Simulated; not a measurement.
# TbIrO6Ba2, PBE: a self-consistent calculation at fixed positions

Program: an electronic-structure code (development build), plane waves with its own PAW datasets. The cell is a known structure type with other elements put in, then strained and with its atoms displaced. It was generated, and needn't be a real material.

## Input

Lengths are in Å, energies in eV and positions fractional. Keys for the starting density, mixing and convergence are left out.

```yaml
crystal:
  lattice:
    - [0.036219, 4.119439, 4.092487]
    - [4.216175, -0.065045, 4.193751]
    - [4.134458, 4.138986, 0.016671]
  atoms:
    - { symbol: Tb, position: [0.508464, 0.498344, 0.485237] }
    - { symbol: Ir, position: [0.003688, 0.986609, 0.998598] }
    - { symbol: O, position: [0.769505, 0.246001, 0.229303] }
    - { symbol: O, position: [0.245982, 0.757822, 0.239003] }
    - { symbol: O, position: [0.22459, 0.75621, 0.774089] }
    - { symbol: O, position: [0.763353, 0.221466, 0.762488] }
    - { symbol: O, position: [0.220361, 0.260307, 0.76834] }
    - { symbol: O, position: [0.789254, 0.756932, 0.231545] }
    - { symbol: Ba, position: [0.255663, 0.251947, 0.242008] }
    - { symbol: Ba, position: [0.762226, 0.751094, 0.7329] }
kpoints:
  mp_grid: { grid: [4, 4, 4], shift: [0.5, 0.0, 0.0] }
magnetization:
  spin_polarized: false
scf:
  occupations: { method: fermi_dirac }
  lower_state_search: "off"
hamiltonian:
  pseudopotentials: { kind: paw }
  xc: pbe
basis:
  ecutwfc: 420
```

## Result

- Free energy: -37185.4790 eV per cell, -3718.5479 eV per atom (its zero depends on the PAW datasets)
- Energy extrapolated to zero smearing: -37185.0773 eV per cell
- Valence electrons: 92
- k-points at the start of the run: 32
- Spin: not polarised

Electrons near each atom are the smooth valence density's integral over a sphere (radii in Å: Tb 1.40, Ir 1.40, O 0.95, Ba 1.40). The spheres may overlap, only waves up to 11 Å⁻¹ are summed, and the values aren't ionic charges.

| Atom | Electrons |
|---|---|
| Tb 1 | 17.30 |
| Ir 2 | 16.78 |
| O 3 | 5.69 |
| O 4 | 5.70 |
| O 5 | 5.72 |
| O 6 | 5.68 |
| O 7 | 5.67 |
| O 8 | 5.77 |
| Ba 9 | 7.38 |
| Ba 10 | 7.39 |

Long-wave Fourier components of the smooth valence density, as the integral over the cell of the density times exp(-iG·r), in electrons:

| h k l | d, Å | Re | Im |
|---|---|---|---|
| 0 1 0 | 4.889 | -0.47 | 0.99 |
| 1 1 1 | 4.788 | -0.28 | 0.04 |
| 0 0 1 | 4.762 | 1.43 | -1.30 |
| 1 0 0 | 4.732 | 2.86 | 0.41 |
| 1 0 1 | 4.161 | 26.2 | 0.26 |
| 0 1 1 | 4.156 | 26.1 | 2.10 |
| 1 1 0 | 4.133 | 26.3 | 2.21 |
| 1 2 1 | 2.973 | 18.9 | 4.34 |
| 0 1 -1 | 2.962 | 18.9 | -0.92 |
| 1 -1 0 | 2.956 | 18.7 | -1.25 |
| 1 1 2 | 2.925 | 18.5 | 2.08 |
| 2 1 1 | 2.903 | 18.7 | 1.23 |
| 1 0 -1 | 2.890 | 18.8 | -3.02 |
| 0 2 1 | 2.537 | -3.27 | 0.63 |

This state isn't known to be the ground state. Spin polarisation was switched off, and a magnetic state may lie much lower.
